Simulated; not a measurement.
# N2Nb2Cr2, a composed functional: a self-consistent calculation at fixed positions

Program: an electronic-structure code (development build), plane waves with its own PAW datasets. The cell is strained, with displaced atoms. It was generated, and needn't be a real material.

## Input

Lengths are in Å, energies in eV and positions fractional. Keys for the starting density, mixing and convergence are left out.

```yaml
crystal:
  lattice:
    - [2.963786, 0.001318, 0.023411]
    - [0.001318, 2.960729, -0.038962]
    - [0.056975, -0.09482, 7.120437]
  atoms:
    - { symbol: "N", position: [0.996172, 0.49314, 0.349259], spin: 0.0 }
    - { symbol: "N", position: [0.495155, 0.999659, 0.654603], spin: 0.0 }
    - { symbol: Nb, position: [0.005663, 0.506587, 0.670482], spin: 1.0 }
    - { symbol: Nb, position: [0.502067, 0.990709, 0.331839], spin: 1.0 }
    - { symbol: Cr, position: [4.0e-06, 0.485376, 0.086702], spin: 3.0 }
    - { symbol: Cr, position: [0.515178, 0.995902, 0.912874], spin: 3.0 }
kpoints:
  mp_grid: { grid: [4, 4, 2], shift: [0, 0, 0] }
magnetization:
  spin_polarized: true
scf:
  occupations: { method: fermi_dirac }
hamiltonian:
  pseudopotentials: { kind: paw }
  xc: { exchange: pbesol, correlation: pbesol, exx: { coeff: 0.05 } }
basis:
  ecutwfc: 420
```

## Result

The hybrid ran on the mesh above. Its free energy and density were then corrected to a 6×6×3 mesh, by adding the change that a PBEsol run showed between the two meshes.

- Free energy: -16461.4334 eV per cell, -2743.5722 eV per atom (its zero depends on the PAW datasets)
- Valence electrons: 64
- k-points at the start of the run: 20
- Spin: collinear, with every site's spin moment under 0.01 μB

Electrons near each atom are the smooth valence density's integral over a sphere (radii in Å: N 1.02, Nb 1.40, Cr 1.40). The spheres may overlap, only waves up to 11 Å⁻¹ are summed, and the values aren't ionic charges.

| Atom | Electrons |
|---|---|
| N 1 | 5.28 |
| N 2 | 5.29 |
| Nb 3 | 12.06 |
| Nb 4 | 12.03 |
| Cr 5 | 14.31 |
| Cr 6 | 14.38 |

Long-wave Fourier components of the smooth valence density, as the integral over the cell of the density times exp(-iG·r), in electrons:

| h k l | d, Å | Re | Im |
|---|---|---|---|
| 0 0 1 | 7.118 | 5.77 | 0.18 |
| 0 0 2 | 3.559 | -1.45 | 0.21 |
| 1 0 0 | 2.963 | 0.04 | 0.73 |
| 0 1 0 | 2.960 | 0.03 | -0.07 |
| 0 1 -1 | 2.759 | 0.58 | -4.27 |
| 1 0 1 | 2.751 | 0.03 | -2.73 |
| 1 0 -1 | 2.720 | 0.09 | 4.35 |
| 0 1 1 | 2.708 | -0.56 | 2.86 |
| 0 0 3 | 2.373 | 14.0 | -0.41 |
| 0 1 -2 | 2.306 | 0.73 | -17.1 |
| 1 0 2 | 2.295 | -0.93 | -16.1 |
| 1 0 -2 | 2.260 | 1.02 | 16.6 |
| 0 1 2 | 2.247 | -0.76 | 15.6 |
| 1 1 0 | 2.095 | -26.3 | -0.25 |

This state isn't known to be the ground state. A hybrid can settle in a wrong state on a partly filled d or f shell, so these values are doubtful.
